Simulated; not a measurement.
# Tl2MnSnSe4, r2SCAN: a self-consistent calculation at fixed positions

Program: an electronic-structure code (development build), plane waves with its own PAW datasets. The cell is a known structure type with other elements put in, at an estimated volume. It was generated, and needn't be a real material.

## Input

Lengths are in Å, energies in eV and positions fractional. Keys for the starting density, mixing and convergence are left out.

```yaml
crystal:
  lattice:
    - [-4.076618, 4.076618, 3.428965]
    - [4.076618, -4.076618, 3.428965]
    - [4.076618, 4.076618, -3.428965]
  atoms:
    - { symbol: Tl, position: [0.5, 0.0, 0.5] }
    - { symbol: Tl, position: [0.0, 0.5, 0.5] }
    - { symbol: Mn, position: [0.5, 0.5, 0.0] }
    - { symbol: Sn, position: [0.0, 0.0, 0.0] }
    - { symbol: Se, position: [0.4262, 0.4262, 0.3588] }
    - { symbol: Se, position: [0.5738, 0.9326, 0.0] }
    - { symbol: Se, position: [0.0674, 0.0674, 0.6412] }
    - { symbol: Se, position: [0.9326, 0.5738, 0.0] }
kpoints:
  mp_grid: { grid: [4, 4, 3], shift: [0.5, 0.5, 0.5] }
magnetization:
  spin_polarized: false
scf:
  occupations: { method: gaussian, width: 0.1644 }
  lower_state_search: "off"
hamiltonian:
  pseudopotentials: { kind: paw }
  xc: r2scan
basis:
  ecutwfc: 500
```

## Result

- Free energy: -54772.6109 eV per cell, -6846.5764 eV per atom (its zero depends on the PAW datasets)
- Energy extrapolated to zero smearing: -54772.5546 eV per cell
- Valence electrons: 119
- k-points at the start of the run: 16
- Spin: not polarised

Electrons near each atom are the smooth valence density's integral over a sphere (radii in Å: Tl 1.40, Mn 1.40, Sn 1.40, Se 1.40). The spheres may overlap, only waves up to 11 Å⁻¹ are summed, and the values aren't ionic charges.

| Atom | Electrons |
|---|---|
| Tl 1 | 11.16 |
| Tl 2 | 11.16 |
| Mn 3 | 13.91 |
| Sn 4 | 12.12 |
| Se 5 | 14.92 |
| Se 6 | 14.92 |
| Se 7 | 14.92 |
| Se 8 | 14.92 |

Long-wave Fourier components of the smooth valence density, as its integral over the cell times exp(-iG·r), in electrons:

| h k l | d, Å | Re | Im |
|---|---|---|---|
| 0 0 1 | 5.765 | 14.1 | 0.00 |
| 1 -1 0 | 5.765 | 14.1 | 0.00 |
| 0 1 0 | 5.248 | -1.31 | 0.00 |
| 0 1 -1 | 5.248 | -1.31 | -0.01 |
| 1 0 0 | 5.248 | -1.31 | 0.00 |
| 1 0 -1 | 5.248 | -1.31 | -0.01 |
| 1 -1 1 | 4.077 | 7.58 | 0.00 |
| 1 -1 -1 | 4.077 | 7.58 | 0.00 |
| 1 1 -1 | 3.429 | -11.5 | 0.01 |
| 0 1 1 | 3.220 | -2.45 | 32.0 |
| 0 1 -2 | 3.220 | -2.45 | 32.0 |
| 1 0 1 | 3.220 | -2.45 | 32.0 |
| 1 0 -2 | 3.220 | -2.45 | 32.0 |
| 1 -2 0 | 3.220 | -2.44 | 32.0 |

This state isn't known to be the ground state.
